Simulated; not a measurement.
# Pt2Se8, a composed functional: a self-consistent calculation at fixed positions

Program: an electronic-structure code (development build), plane waves with its own PAW datasets. The cell is a known structure type with other elements put in, then strained and with its atoms displaced. It was generated, and needn't be a real material.

## Input

Lengths are in Å, energies in eV and positions fractional. Keys for the starting density, mixing and convergence are left out.

```yaml
crystal:
  lattice:
    - [0.036202, 5.842191, 3.540757]
    - [0.00923, -5.923329, 3.672635]
    - [6.080665, 0.054499, -3.568557]
  atoms:
    - { symbol: Pt, position: [0.996506, 0.002514, 0.006653] }
    - { symbol: Pt, position: [0.74351, 0.250035, 0.486916] }
    - { symbol: Se, position: [0.281386, 0.010877, 0.325594] }
    - { symbol: Se, position: [0.677278, 0.961967, 0.679037] }
    - { symbol: Se, position: [0.716597, 0.934225, 0.187277] }
    - { symbol: Se, position: [0.749192, 0.55761, 0.82949] }
    - { symbol: Se, position: [0.76467, 0.488651, 0.324027] }
    - { symbol: Se, position: [0.170582, 0.437864, 0.692735] }
    - { symbol: Se, position: [0.177882, 0.409502, 0.160632] }
    - { symbol: Se, position: [0.251666, 0.013283, 0.83724] }
kpoints:
  mp_grid: { grid: [2, 2, 2], shift: [0, 0, 0] }
magnetization:
  spin_polarized: false
scf:
  occupations: { method: fermi_dirac }
hamiltonian:
  pseudopotentials: { kind: paw }
  xc: { exchange: pbesol, correlation: pbesol, exx: { coeff: 0.088 } }
basis:
  ecutwfc: 420
```

## Result

The hybrid ran on the mesh above. Its free energy and density were then corrected to a 4×3×3 mesh, by adding the change that a PBEsol run showed between the two meshes.

- Free energy: -68223.3950 eV per cell, -6822.3395 eV per atom (its zero depends on the PAW datasets)
- Valence electrons: 164
- k-points at the start of the run: 8
- Spin: not polarised

Electrons near each atom are the smooth valence density's integral over a sphere (radii in Å: Pt 1.40, Se 1.40). The spheres may overlap, only waves up to 11 Å⁻¹ are summed, and the values aren't ionic charges.

| Atom | Electrons |
|---|---|
| Pt 1 | 17.32 |
| Pt 2 | 17.22 |
| Se 3 | 14.83 |
| Se 4 | 14.76 |
| Se 5 | 14.88 |
| Se 6 | 14.81 |
| Se 7 | 14.87 |
| Se 8 | 14.71 |
| Se 9 | 14.82 |
| Se 10 | 14.76 |

Long-wave Fourier components of the smooth valence density, as its integral over the cell times exp(-iG·r), in electrons:

| h k l | d, Å | Re | Im |
|---|---|---|---|
| 0 0 1 | 6.103 | 3.29 | -1.68 |
| 1 -1 0 | 5.882 | 1.90 | 0.43 |
| 0 1 0 | 5.554 | 17.8 | -17.5 |
| 0 1 -1 | 5.517 | 18.9 | 18.0 |
| 1 0 0 | 5.476 | 16.6 | 17.1 |
| 1 0 -1 | 5.419 | 15.4 | -16.5 |
| 1 -1 1 | 4.245 | 32.9 | 3.17 |
| 1 -1 -1 | 4.225 | 37.0 | 0.58 |
| 1 1 -1 | 3.606 | -0.55 | 2.78 |
| 0 1 1 | 3.417 | 5.87 | 11.1 |
| 1 0 1 | 3.403 | 17.5 | -15.2 |
| 0 1 -2 | 3.390 | 12.7 | -11.6 |
| 1 0 -2 | 3.362 | 12.0 | 12.9 |
| 1 -2 0 | 3.346 | 4.84 | -13.1 |

This state isn't known to be the ground state.
